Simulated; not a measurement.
# Si4C4, r2SCAN: a self-consistent calculation at fixed positions

Program: an electronic-structure code (development build), plane waves with its own PAW datasets. The cell is strained, with displaced atoms. It was generated, and needn't be a real material.

## Input

Lengths are in Å, energies in eV and positions fractional. Keys for the starting density, mixing and convergence are left out.

```yaml
crystal:
  lattice:
    - [4.642555, 2.54093, 0.160431]
    - [-1.636102, 2.694361, -0.076779]
    - [0.194642, -0.033118, 5.037656]
  atoms:
    - { symbol: Si, position: [0.325208, 0.95783, 0.982722] }
    - { symbol: Si, position: [0.829538, 0.497699, 0.998296] }
    - { symbol: Si, position: [0.176525, 0.519976, 0.489667] }
    - { symbol: Si, position: [0.664898, 0.023896, 0.505793] }
    - { symbol: C, position: [0.32213, 0.975034, 0.366644] }
    - { symbol: C, position: [0.826043, 0.486068, 0.366946] }
    - { symbol: C, position: [0.159874, 0.464148, 0.866612] }
    - { symbol: C, position: [0.669482, 0.999144, 0.896762] }
kpoints:
  mp_grid: { grid: [4, 6, 4], shift: [0.0, 0.0, 0.0] }
magnetization:
  spin_polarized: false
scf:
  occupations: { method: fermi_dirac, width: 0.0472 }
  lower_state_search: "off"
hamiltonian:
  pseudopotentials: { kind: paw }
  xc: r2scan
basis:
  ecutwfc: 500
```

## Result

- Free energy: -3563.9867 eV per cell, -445.4983 eV per atom (its zero depends on the PAW datasets)
- Energy extrapolated to zero smearing: -3563.9867 eV per cell
- Valence electrons: 32
- k-points at the start of the run: 52
- Spin: not polarised

Electrons near each atom are the smooth valence density's integral over a sphere (radii in Å: Si 1.40, C 1.06). The spheres may overlap, only waves up to 11 Å⁻¹ are summed, and the values aren't ionic charges.

| Atom | Electrons |
|---|---|
| Si 1 | 4.46 |
| Si 2 | 4.67 |
| Si 3 | 4.53 |
| Si 4 | 4.26 |
| C 5 | 4.28 |
| C 6 | 4.23 |
| C 7 | 4.28 |
| C 8 | 4.28 |

Long-wave Fourier components of the smooth valence density, as its integral over the cell times exp(-iG·r), in electrons:

| h k l | d, Å | Re | Im |
|---|---|---|---|
| 1 0 0 | 5.280 | 0.17 | -0.04 |
| 0 0 1 | 5.027 | 0.40 | -0.30 |
| 1 0 1 | 3.753 | 0.27 | 0.61 |
| 1 0 -1 | 3.538 | -0.28 | 0.31 |
| 0 1 0 | 3.146 | 0.00 | -0.14 |
| 1 -1 0 | 2.755 | -6.45 | 0.36 |
| 0 1 -1 | 2.726 | -0.18 | -0.14 |
| 1 1 0 | 2.654 | -5.10 | -0.71 |
| 2 0 0 | 2.640 | -6.24 | -0.38 |
| 0 1 1 | 2.612 | 0.72 | -0.39 |
| 0 0 2 | 2.513 | 2.10 | 8.36 |
| 1 -1 1 | 2.493 | -4.75 | 3.86 |
| 2 0 1 | 2.396 | 4.67 | -2.56 |
| 1 1 -1 | 2.357 | 3.74 | 3.70 |

This state isn't known to be the ground state.
